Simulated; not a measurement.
# IMn4As3, a composed functional: a self-consistent calculation at fixed positions

Program: an electronic-structure code (development build), plane waves with its own PAW datasets. The cell is a known structure type with other elements put in, at an estimated volume. It was generated, and needn't be a real material.

## Input

Lengths are in Å, energies in eV and positions fractional. Keys for the starting density, mixing and convergence are left out.

```yaml
crystal:
  lattice:
    - [4.147527, 0.0, 0.0]
    - [0.0, 4.147527, 0.0]
    - [0.0, 0.0, 10.491638]
  atoms:
    - { symbol: I, position: [0.0, 0.0, 0.5] }
    - { symbol: Mn, position: [0.0, 0.5, 0.15487] }
    - { symbol: Mn, position: [0.5, 0.0, 0.15487] }
    - { symbol: Mn, position: [0.0, 0.5, 0.84513] }
    - { symbol: Mn, position: [0.5, 0.0, 0.84513] }
    - { symbol: As, position: [0.5, 0.5, 0.28373] }
    - { symbol: As, position: [0.5, 0.5, 0.71627] }
    - { symbol: As, position: [0.0, 0.0, 0.0] }
kpoints:
  mp_grid: { grid: [4, 4, 2], shift: [0.0, 0.0, 0.0] }
magnetization:
  spin_polarized: false
scf:
  occupations: { method: fermi_dirac }
  lower_state_search: "off"
hamiltonian:
  pseudopotentials: { kind: paw }
  xc: { exchange: r2scan, correlation: pbe }
basis:
  ecutwfc: 500
```

## Result

- Free energy: -37725.9024 eV per cell, -4715.7378 eV per atom (its zero depends on the PAW datasets)
- Energy extrapolated to zero smearing: -37725.6011 eV per cell
- Valence electrons: 122
- k-points at the start of the run: 12
- Spin: not polarised

Electrons near each atom are the smooth valence density's integral over a sphere (radii in Å: I 1.40, Mn 1.40, As 1.40). The spheres may overlap, only waves up to 11 Å⁻¹ are summed, and the values aren't ionic charges.

| Atom | Electrons |
|---|---|
| I 1 | 15.00 |
| Mn 2 | 14.28 |
| Mn 3 | 14.28 |
| Mn 4 | 14.28 |
| Mn 5 | 14.28 |
| As 6 | 14.09 |
| As 7 | 14.09 |
| As 8 | 14.24 |

Long-wave Fourier components of the smooth valence density, as its integral over the cell times exp(-iG·r), in electrons:

| h k l | d, Å | Re | Im |
|---|---|---|---|
| 0 0 1 | 10.492 | 24.6 | 0.00 |
| 0 0 2 | 5.246 | -15.6 | 0.00 |
| 0 1 0 | 4.147 | 0.74 | 0.00 |
| 1 0 0 | 4.147 | 0.74 | 0.00 |
| 0 1 1 | 3.857 | 4.15 | 0.00 |
| 0 1 -1 | 3.857 | 4.15 | 0.00 |
| 1 0 1 | 3.857 | 4.15 | 0.00 |
| 1 0 -1 | 3.857 | 4.15 | 0.00 |
| 0 0 3 | 3.497 | -31.5 | 0.00 |
| 0 1 2 | 3.253 | 40.6 | 0.00 |
| 0 1 -2 | 3.253 | 40.6 | 0.00 |
| 1 0 2 | 3.253 | 40.6 | 0.00 |
| 1 0 -2 | 3.253 | 40.6 | 0.00 |
| 1 1 0 | 2.933 | -1.22 | 0.00 |

This state isn't known to be the ground state.
